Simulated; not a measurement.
# Co2F4, a composed functional: a self-consistent calculation at fixed positions

Program: an electronic-structure code (development build), plane waves with its own PAW datasets. The cell is strained, with displaced atoms. It was generated, and needn't be a real material.

## Input

Lengths are in Å, energies in eV and positions fractional. Keys for the starting density, mixing and convergence are left out.

```yaml
crystal:
  lattice:
    - [4.691589, -0.001471, 0.014542]
    - [-0.001471, 4.677592, 0.015728]
    - [0.009855, 0.010658, 3.221274]
  atoms:
    - { symbol: Co, position: [0.990394, 0.969059, 0.005864], spin: 3.0 }
    - { symbol: Co, position: [0.481534, 0.492872, 0.507047], spin: -3.0 }
    - { symbol: F, position: [0.300764, 0.305417, 0.982215], spin: 0.0 }
    - { symbol: F, position: [0.216467, 0.781197, 0.493307], spin: 0.0 }
    - { symbol: F, position: [0.70531, 0.692856, 0.011526], spin: 0.0 }
    - { symbol: F, position: [0.789251, 0.177602, 0.499575], spin: 0.0 }
kpoints:
  mp_grid: { grid: [4, 4, 6], shift: [0, 0, 0] }
magnetization:
  spin_polarized: true
scf:
  occupations: { method: fermi_dirac }
hamiltonian:
  pseudopotentials: { kind: paw }
  xc:
    exchange: pbe
    correlation: pbe
    exx: { coeff: 0.111, omega: 0.18 }
basis:
  ecutwfc: 420
```

## Result

- Free energy: -13484.3379 eV per cell, -2247.3896 eV per atom (its zero depends on the PAW datasets)
- Energy extrapolated to zero smearing: -13484.3379 eV per cell
- Valence electrons: 62
- k-points at the start of the run: 52
- Spin: collinear
- Total spin moment of the cell: about 0.0 μB

Electrons near each atom are the smooth valence density's integral over a sphere (radii in Å: Co 1.39, F 0.96). The spheres may overlap, only waves up to 11 Å⁻¹ are summed, and the values aren't ionic charges. The spin moments are the program's own, from other spheres that don't overlap.

| Atom | Electrons | Spin moment, μB |
|---|---|---|
| Co 1 | 16.40 | 2.50 |
| Co 2 | 16.65 | -2.48 |
| F 3 | 6.76 | -0.05 |
| F 4 | 6.78 | 0.00 |
| F 5 | 6.77 | 0.01 |
| F 6 | 6.74 | 0.03 |

Long-wave Fourier components of the smooth valence density, as the integral over the cell of the density times exp(-iG·r), in electrons:

| h k l | d, Å | Re | Im |
|---|---|---|---|
| 1 0 0 | 4.691 | -0.83 | -0.77 |
| 0 1 0 | 4.678 | -0.64 | 2.63 |
| 1 -1 0 | 3.313 | 27.6 | 0.38 |
| 1 1 0 | 3.311 | 27.5 | 6.77 |
| 0 0 1 | 3.221 | -0.05 | 0.07 |
| 1 0 1 | 2.663 | 18.7 | 1.10 |
| 0 1 1 | 2.661 | 17.5 | 1.30 |
| 1 0 -1 | 2.648 | 17.0 | 3.24 |
| 0 1 -1 | 2.645 | 15.1 | 3.40 |
| 2 0 0 | 2.346 | 5.33 | 4.42 |
| 0 2 0 | 2.339 | 6.63 | 3.12 |
| 1 1 1 | 2.320 | -17.1 | -0.17 |
| 1 -1 -1 | 2.310 | 17.0 | -4.05 |
| 1 -1 1 | 2.309 | 16.6 | -3.13 |

This state isn't known to be the ground state. A hybrid can settle in a wrong state on a partly filled d or f shell, so these values are doubtful.
